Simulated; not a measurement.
# Os4Se8, PBE: a self-consistent calculation at fixed positions

Program: an electronic-structure code (development build), plane waves with its own PAW datasets. The cell is strained, with displaced atoms. It was generated, and needn't be a real material.

## Input

Lengths are in Å, energies in eV and positions fractional. Keys for the starting density, mixing and convergence are left out.

```yaml
crystal:
  lattice:
    - [5.956311, 0.003645, 0.040228]
    - [0.003645, 5.920873, -0.006154]
    - [0.040228, -0.006154, 6.031076]
  atoms:
    - { symbol: Os, position: [0.03524, 0.978964, 0.017352] }
    - { symbol: Os, position: [0.506995, 0.996667, 0.511038] }
    - { symbol: Os, position: [0.472942, 0.522788, 0.997147] }
    - { symbol: Os, position: [0.973679, 0.502361, 0.528368] }
    - { symbol: Se, position: [0.338215, 0.408504, 0.388582] }
    - { symbol: Se, position: [0.109499, 0.626777, 0.887146] }
    - { symbol: Se, position: [0.881896, 0.087993, 0.599451] }
    - { symbol: Se, position: [0.610576, 0.826407, 0.123517] }
    - { symbol: Se, position: [0.627107, 0.608895, 0.579383] }
    - { symbol: Se, position: [0.856047, 0.415789, 0.126064] }
    - { symbol: Se, position: [0.087378, 0.883386, 0.409708] }
    - { symbol: Se, position: [0.372487, 0.144824, 0.88858] }
kpoints:
  mp_grid: { grid: [3, 3, 3], shift: [0.5, 0.0, 0.0] }
magnetization:
  spin_polarized: false
scf:
  occupations: { method: fermi_dirac }
  lower_state_search: "off"
hamiltonian:
  pseudopotentials: { kind: paw }
  xc: pbe
basis:
  ecutwfc: 420
```

## Result

- Free energy: -89286.5934 eV per cell, -7440.5495 eV per atom (its zero depends on the PAW datasets)
- Energy extrapolated to zero smearing: -89286.5714 eV per cell
- Valence electrons: 192
- k-points at the start of the run: 14
- Spin: not polarised

Electrons near each atom are the smooth valence density's integral over a sphere (radii in Å: Os 1.40, Se 1.40). The spheres may overlap, only waves up to 11 Å⁻¹ are summed, and the values aren't ionic charges.

| Atom | Electrons |
|---|---|
| Os 1 | 15.02 |
| Os 2 | 14.94 |
| Os 3 | 15.42 |
| Os 4 | 15.39 |
| Se 5 | 15.25 |
| Se 6 | 15.62 |
| Se 7 | 15.63 |
| Se 8 | 15.54 |
| Se 9 | 15.60 |
| Se 10 | 15.19 |
| Se 11 | 15.66 |
| Se 12 | 15.33 |

Long-wave Fourier components of the smooth valence density, as its integral over the cell times exp(-iG·r), in electrons:

| h k l | d, Å | Re | Im |
|---|---|---|---|
| 0 0 1 | 6.031 | -4.82 | -1.20 |
| 1 0 0 | 5.956 | 3.73 | -1.14 |
| 0 1 0 | 5.921 | -7.07 | 11.9 |
| 1 0 1 | 4.266 | -1.09 | -7.07 |
| 0 1 -1 | 4.229 | -8.61 | -1.55 |
| 0 1 1 | 4.221 | -0.22 | 5.72 |
| 1 0 -1 | 4.210 | -8.03 | -9.91 |
| 1 1 0 | 4.202 | -1.39 | -0.94 |
| 1 -1 0 | 4.196 | 10.1 | -4.00 |
| 1 -1 1 | 3.462 | 6.98 | -11.3 |
| 1 1 1 | 3.460 | -3.92 | -4.99 |
| 1 1 -1 | 3.435 | 9.27 | -1.51 |
| 1 -1 -1 | 3.427 | -1.82 | -1.19 |
| 0 0 2 | 3.015 | 55.0 | -5.38 |

This state isn't known to be the ground state.
